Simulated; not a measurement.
# YC, a composed functional: a self-consistent calculation at fixed positions

Program: an electronic-structure code (development build), plane waves with its own PAW datasets. The cell is a known structure type with other elements put in, at an estimated volume. It was generated, and needn't be a real material.

## Input

Lengths are in Å, energies in eV and positions fractional. Keys for the starting density, mixing and convergence are left out.

```yaml
crystal:
  lattice:
    - [0.0, 2.585079, 2.585079]
    - [2.585079, 0.0, 2.585079]
    - [2.585079, 2.585079, 0.0]
  atoms:
    - { symbol: "Y", position: [0.5, 0.5, 0.5] }
    - { symbol: C, position: [0.0, 0.0, 0.0] }
kpoints:
  mp_grid: { grid: [6, 6, 6], shift: [0.0, 0.0, 0.0] }
magnetization:
  spin_polarized: false
scf:
  occupations: { method: gaussian, width: 0.219 }
  lower_state_search: "off"
hamiltonian:
  pseudopotentials: { kind: paw }
  xc: { exchange: rpw86, correlation: pbe }
basis:
  ecutwfc: 420
```

## Result

- Free energy: -4141.6118 eV per cell, -2070.8059 eV per atom (its zero depends on the PAW datasets)
- Energy extrapolated to zero smearing: -4141.5972 eV per cell
- Valence electrons: 15
- k-points at the start of the run: 16
- Spin: not polarised

Electrons near each atom are the smooth valence density's integral over a sphere (radii in Å: Y 1.40, C 1.06). The spheres may overlap, only waves up to 11 Å⁻¹ are summed, and the values aren't ionic charges.

| Atom | Electrons |
|---|---|
| Y 1 | 8.94 |
| C 2 | 3.55 |

Long-wave Fourier components of the smooth valence density, as its integral over the cell times exp(-iG·r), in electrons:

| h k l | d, Å | Re | Im |
|---|---|---|---|
| 0 0 1 | 2.985 | -2.83 | 0.00 |
| 0 1 0 | 2.985 | -2.83 | 0.00 |
| 1 0 0 | 2.985 | -2.83 | 0.00 |
| 1 1 1 | 2.985 | -2.83 | 0.00 |
| 0 1 1 | 2.585 | 6.36 | 0.00 |
| 1 0 1 | 2.585 | 6.36 | 0.00 |
| 1 1 0 | 2.585 | 6.36 | 0.00 |
| 0 1 -1 | 1.828 | 3.19 | 0.00 |
| 1 0 -1 | 1.828 | 3.19 | 0.00 |
| 1 1 2 | 1.828 | 3.19 | 0.00 |
| 1 2 1 | 1.828 | 3.19 | 0.00 |
| 1 -1 0 | 1.828 | 3.19 | 0.00 |
| 2 1 1 | 1.828 | 3.19 | 0.00 |
| 0 1 2 | 1.559 | -0.99 | 0.00 |

This state isn't known to be the ground state.
